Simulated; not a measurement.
# Y4Se8Ge2, a composed functional: a self-consistent calculation at fixed positions

Program: an electronic-structure code (development build), plane waves with its own PAW datasets. The cell is a known structure type with other elements put in, then strained and with its atoms displaced. It was generated, and needn't be a real material.

## Input

Lengths are in Å, energies in eV and positions fractional. Keys for the starting density, mixing and convergence are left out.

```yaml
crystal:
  lattice:
    - [6.983434, 0.005818, 0.07807]
    - [0.005894, 7.063242, 0.132704]
    - [-2.530211, 0.147989, 7.67464]
  atoms:
    - { symbol: "Y", position: [0.73331, 0.226633, 0.061504] }
    - { symbol: "Y", position: [0.272913, 0.724725, 0.940438] }
    - { symbol: "Y", position: [0.754627, 0.212637, 0.573045] }
    - { symbol: "Y", position: [0.250149, 0.70997, 0.433164] }
    - { symbol: Se, position: [0.081967, 0.280592, 0.38196] }
    - { symbol: Se, position: [0.917164, 0.769723, 0.619522] }
    - { symbol: Se, position: [0.090757, 0.283222, 0.917714] }
    - { symbol: Se, position: [0.915359, 0.790457, 0.091904] }
    - { symbol: Se, position: [0.51665, 0.495544, 0.261695] }
    - { symbol: Se, position: [0.481942, 0.98961, 0.741838] }
    - { symbol: Ge, position: [0.277201, 0.252384, 0.198634] }
    - { symbol: Ge, position: [0.724795, 0.756585, 0.801017] }
    - { symbol: Se, position: [0.47733, 0.973869, 0.256611] }
    - { symbol: Se, position: [0.519813, 0.479815, 0.74619] }
kpoints:
  mp_grid: { grid: [3, 3, 3], shift: [0.5, 0.0, 0.0] }
magnetization:
  spin_polarized: false
scf:
  occupations: { method: fermi_dirac }
  lower_state_search: "off"
hamiltonian:
  pseudopotentials: { kind: paw }
  xc: { exchange: r2scan, correlation: pbe }
basis:
  ecutwfc: 500
```

## Result

- Free energy: -67878.4276 eV per cell, -4848.4591 eV per atom (its zero depends on the PAW datasets)
- Energy extrapolated to zero smearing: -67878.2998 eV per cell
- Valence electrons: 200
- k-points at the start of the run: 14
- Spin: not polarised

Electrons near each atom are the smooth valence density's integral over a sphere (radii in Å: Y 1.40, Se 1.40, Ge 1.40). The spheres may overlap, only waves up to 11 Å⁻¹ are summed, and the values aren't ionic charges.

| Atom | Electrons |
|---|---|
| Y 1 | 8.66 |
| Y 2 | 8.67 |
| Y 3 | 8.66 |
| Y 4 | 8.65 |
| Se 5 | 15.17 |
| Se 6 | 15.18 |
| Se 7 | 15.18 |
| Se 8 | 15.11 |
| Se 9 | 15.15 |
| Se 10 | 15.18 |
| Ge 11 | 13.34 |
| Ge 12 | 13.33 |
| Se 13 | 15.15 |
| Se 14 | 15.14 |

Long-wave Fourier components of the smooth valence density, as its integral over the cell times exp(-iG·r), in electrons:

| h k l | d, Å | Re | Im |
|---|---|---|---|
| 0 0 1 | 7.698 | 9.41 | -0.42 |
| 0 1 0 | 7.059 | -0.38 | 1.06 |
| 1 0 0 | 6.656 | -13.7 | -0.73 |
| 1 0 -1 | 6.016 | 28.6 | 0.17 |
| 0 1 1 | 5.305 | -22.6 | 0.50 |
| 0 1 -1 | 5.107 | 25.0 | -1.96 |
| 1 1 0 | 4.875 | -19.8 | 4.44 |
| 1 -1 0 | 4.811 | 19.8 | 6.65 |
| 1 -1 -1 | 4.620 | 7.26 | 1.28 |
| 1 1 -1 | 4.539 | -5.50 | 0.81 |
| 1 0 1 | 4.417 | -22.5 | -1.05 |
| 1 0 -2 | 3.880 | 32.8 | 0.81 |
| 0 0 2 | 3.849 | -36.1 | -0.16 |
| 1 1 1 | 3.797 | -9.46 | 0.00 |

This state isn't known to be the ground state.
